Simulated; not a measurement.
# Bi4O8Br2Er2, PBE: a self-consistent calculation at fixed positions

Program: an electronic-structure code (development build), plane waves with its own PAW datasets. The cell is a slab in vacuum. It was generated, and needn't be a real material.

## Input

Lengths are in Å, energies in eV and positions fractional. Keys for the starting density, mixing and convergence are left out.

```yaml
crystal:
  lattice:
    - [9.865181, 0.0, 0.0]
    - [0.014914, -3.875421, 0.0]
    - [0.0, 0.0, 18.363227]
  atoms:
    - { symbol: Bi, position: [0.361439, 0.491255, 0.120329] }
    - { symbol: Bi, position: [0.531906, 0.541328, 0.335536] }
    - { symbol: Bi, position: [0.767315, 0.509847, 0.037967] }
    - { symbol: Bi, position: [0.914231, 0.524182, 0.239939] }
    - { symbol: O, position: [0.181188, 0.435029, 0.050269] }
    - { symbol: O, position: [0.345278, 0.607348, 0.262089] }
    - { symbol: O, position: [0.284687, 0.061325, 0.146342] }
    - { symbol: O, position: [0.431386, 0.048009, 0.354154] }
    - { symbol: O, position: [0.958581, 0.532728, 0.1317] }
    - { symbol: O, position: [0.103771, 0.579177, 0.308471] }
    - { symbol: O, position: [0.865695, 0.033652, 0.008194] }
    - { symbol: O, position: [0.010876, 0.01782, 0.196172] }
    - { symbol: Br, position: [0.630804, 0.987742, 0.174054] }
    - { symbol: Br, position: [0.810291, 0.009444, 0.379445] }
    - { symbol: Er, position: [0.062507, 0.041689, 0.070095] }
    - { symbol: Er, position: [0.234728, 0.096812, 0.283519] }
kpoints:
  mp_grid: { grid: [2, 5, 1], shift: [0.5, 0.0, 0.0] }
magnetization:
  spin_polarized: false
scf:
  occupations: { method: fermi_dirac }
  lower_state_search: "off"
hamiltonian:
  pseudopotentials: { kind: paw }
  xc: pbe
basis:
  ecutwfc: 420
```

## Result

- Free energy: -83865.9573 eV per cell, -5241.6223 eV per atom (its zero depends on the PAW datasets)
- Energy extrapolated to zero smearing: -83865.3443 eV per cell
- Valence electrons: 166
- k-points at the start of the run: 5
- Spin: not polarised

Electrons near each atom are the smooth valence density's integral over a sphere (radii in Å: Bi 1.40, O 0.95, Br 1.40, Er 1.40). The spheres may overlap, only waves up to 11 Å⁻¹ are summed, and the values aren't ionic charges.

| Atom | Electrons |
|---|---|
| Bi 1 | 12.96 |
| Bi 2 | 12.63 |
| Bi 3 | 12.62 |
| Bi 4 | 12.81 |
| O 5 | 5.70 |
| O 6 | 5.62 |
| O 7 | 5.76 |
| O 8 | 5.63 |
| O 9 | 5.62 |
| O 10 | 5.54 |
| O 11 | 5.62 |
| O 12 | 5.59 |
| Br 13 | 6.02 |
| Br 14 | 6.00 |
| Er 15 | 20.21 |
| Er 16 | 19.96 |

Long-wave Fourier components of the smooth valence density, as its integral over the cell times exp(-iG·r), in electrons:

| h k l | d, Å | Re | Im |
|---|---|---|---|
| 0 0 1 | 18.363 | 46.4 | -115 |
| 1 0 0 | 9.865 | 23.1 | -21.4 |
| 0 0 2 | 9.182 | -24.0 | -24.8 |
| 1 0 1 | 8.690 | 3.55 | -9.62 |
| 1 0 -1 | 8.690 | 53.8 | 8.22 |
| 1 0 2 | 6.721 | 3.97 | -1.21 |
| 1 0 -2 | 6.721 | 17.1 | 48.1 |
| 0 0 3 | 6.121 | 31.5 | -14.9 |
| 1 0 3 | 5.201 | 5.48 | -2.21 |
| 1 0 -3 | 5.201 | -8.56 | 4.95 |
| 2 0 0 | 4.933 | -2.36 | 10.8 |
| 2 0 1 | 4.764 | 5.22 | -0.24 |
| 2 0 -1 | 4.764 | -12.4 | 2.03 |
| 0 0 4 | 4.591 | 1.18 | -49.3 |

This state isn't known to be the ground state.
